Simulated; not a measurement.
# Ni8N4Yb2, PBE: a self-consistent calculation at fixed positions

Program: an electronic-structure code (development build), plane waves with its own PAW datasets. The cell is a known structure type with other elements put in, then strained and with its atoms displaced. It was generated, and needn't be a real material.

## Input

Lengths are in Å, energies in eV and positions fractional. Keys for the starting density, mixing and convergence are left out.

```yaml
crystal:
  lattice:
    - [6.758473, 0.011283, -0.047705]
    - [0.011283, 6.559357, -0.018407]
    - [-0.02427, -0.009364, 3.447175]
  atoms:
    - { symbol: Ni, position: [0.355527, 0.100725, 0.992176] }
    - { symbol: Ni, position: [0.395503, 0.869992, 0.476172] }
    - { symbol: Ni, position: [0.640999, 0.933078, 0.994605] }
    - { symbol: Ni, position: [0.590654, 0.1586, 0.576672] }
    - { symbol: Ni, position: [0.833545, 0.414066, 0.511652] }
    - { symbol: Ni, position: [0.928488, 0.64605, 0.984606] }
    - { symbol: Ni, position: [0.169449, 0.571317, 0.49386] }
    - { symbol: Ni, position: [0.115823, 0.353118, 0.052162] }
    - { symbol: "N", position: [0.205164, 0.817554, 0.925732] }
    - { symbol: "N", position: [0.658056, 0.720835, 0.43961] }
    - { symbol: "N", position: [0.813453, 0.231818, 0.043977] }
    - { symbol: "N", position: [0.319301, 0.289701, 0.475349] }
    - { symbol: Yb, position: [0.979044, 0.020524, 0.488922] }
    - { symbol: Yb, position: [0.503265, 0.482709, 0.081241] }
kpoints:
  mp_grid: { grid: [3, 3, 5], shift: [0.0, 0.0, 0.5] }
magnetization:
  spin_polarized: false
scf:
  occupations: { method: fermi_dirac }
  lower_state_search: "off"
hamiltonian:
  pseudopotentials: { kind: paw }
  xc: pbe
basis:
  ecutwfc: 420
```

## Result

- Free energy: -75840.2588 eV per cell, -5417.1613 eV per atom (its zero depends on the PAW datasets)
- Energy extrapolated to zero smearing: -75839.9248 eV per cell
- Valence electrons: 212
- k-points at the start of the run: 23
- Spin: not polarised

Electrons near each atom are the smooth valence density's integral over a sphere (radii in Å: Ni 1.38, N 1.02, Yb 1.40). The spheres may overlap, only waves up to 11 Å⁻¹ are summed, and the values aren't ionic charges.

| Atom | Electrons |
|---|---|
| Ni 1 | 18.41 |
| Ni 2 | 18.20 |
| Ni 3 | 18.18 |
| Ni 4 | 18.38 |
| Ni 5 | 18.09 |
| Ni 6 | 17.79 |
| Ni 7 | 18.12 |
| Ni 8 | 18.24 |
| N 9 | 4.65 |
| N 10 | 4.66 |
| N 11 | 4.72 |
| N 12 | 4.80 |
| Yb 13 | 22.19 |
| Yb 14 | 22.40 |

Long-wave Fourier components of the smooth valence density, as its integral over the cell times exp(-iG·r), in electrons:

| h k l | d, Å | Re | Im |
|---|---|---|---|
| 1 0 0 | 6.758 | -5.79 | -2.64 |
| 0 1 0 | 6.559 | -0.04 | -11.8 |
| 1 1 0 | 4.715 | -19.6 | 6.79 |
| 1 -1 0 | 4.699 | -23.1 | -0.05 |
| 0 0 1 | 3.447 | -1.44 | -8.24 |
| 2 0 0 | 3.379 | 24.4 | 1.85 |
| 0 2 0 | 3.280 | 36.4 | 1.20 |
| 1 0 -1 | 3.088 | -7.23 | -4.15 |
| 0 1 -1 | 3.058 | -12.7 | -12.8 |
| 1 0 1 | 3.053 | -19.5 | -0.83 |
| 0 1 1 | 3.044 | -11.5 | 12.0 |
| 2 1 0 | 3.008 | 0.42 | 8.21 |
| 2 -1 0 | 3.000 | 10.2 | 6.07 |
| 1 2 0 | 2.954 | -3.02 | -5.29 |

This state isn't known to be the ground state.
